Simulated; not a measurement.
# In5CoHo, r2SCAN: a self-consistent calculation at fixed positions

Program: an electronic-structure code (development build), plane waves with its own PAW datasets. The cell matches entry 1524639 of the Crystallography Open Database, at 1.007 times its volume per atom.

## Input

Lengths are in Å, energies in eV and positions fractional. Keys for the starting density, mixing and convergence are left out.

```yaml
crystal:
  lattice:
    - [4.55813, 0.0, 0.0]
    - [0.0, 4.55813, 0.0]
    - [0.0, 0.0, 7.42914]
  atoms:
    - { symbol: In, position: [0.0, 0.5, 0.3051] }
    - { symbol: In, position: [0.5, 0.0, 0.3051] }
    - { symbol: In, position: [0.0, 0.5, 0.6949] }
    - { symbol: In, position: [0.5, 0.0, 0.6949] }
    - { symbol: Co, position: [0.0, 0.0, 0.5] }
    - { symbol: In, position: [0.5, 0.5, 0.0] }
    - { symbol: Ho, position: [0.0, 0.0, 0.0] }
kpoints:
  mp_grid: { grid: [4, 4, 3], shift: [0.5, 0.5, 0.0] }
magnetization:
  spin_polarized: false
scf:
  occupations: { method: fermi_dirac }
  lower_state_search: standard
hamiltonian:
  pseudopotentials: { kind: paw }
  xc: r2scan
basis:
  ecutwfc: 500
```

## Result

- Free energy: -44520.8310 eV per cell, -6360.1187 eV per atom (its zero depends on the PAW datasets)
- Energy extrapolated to zero smearing: -44520.6149 eV per cell
- Valence electrons: 103
- k-points at the start of the run: 24 (the crystal's symmetry wasn't imposed)
- Spin: not polarised

Electrons near each atom are the smooth valence density's integral over a sphere (radii in Å: In 1.40, Co 1.39, Ho 1.40). The spheres may overlap, only waves up to 11 Å⁻¹ are summed, and the values aren't ionic charges.

| Atom | Electrons |
|---|---|
| In 1 | 11.54 |
| In 2 | 11.54 |
| In 3 | 11.54 |
| In 4 | 11.54 |
| Co 5 | 16.67 |
| In 6 | 11.52 |
| Ho 7 | 18.97 |

Long-wave Fourier components of the smooth valence density, as its integral over the cell times exp(-iG·r), in electrons:

| h k l | d, Å | Re | Im |
|---|---|---|---|
| 0 0 1 | 7.429 | -1.10 | 0.00 |
| 0 1 0 | 4.558 | 21.8 | 0.00 |
| 1 0 0 | 4.558 | 21.8 | 0.00 |
| 0 1 1 | 3.885 | -7.65 | 0.00 |
| 0 1 -1 | 3.885 | -7.65 | 0.00 |
| 1 0 1 | 3.885 | -7.65 | 0.00 |
| 1 0 -1 | 3.885 | -7.65 | 0.00 |
| 0 0 2 | 3.715 | 10.9 | 0.00 |
| 1 1 0 | 3.223 | 3.09 | 0.00 |
| 1 -1 0 | 3.223 | 3.09 | 0.00 |
| 1 1 1 | 2.957 | 18.4 | 0.00 |
| 1 1 -1 | 2.957 | 18.4 | 0.00 |
| 1 -1 1 | 2.957 | 18.4 | 0.00 |
| 1 -1 -1 | 2.957 | 18.4 | 0.00 |

This state isn't known to be the ground state.
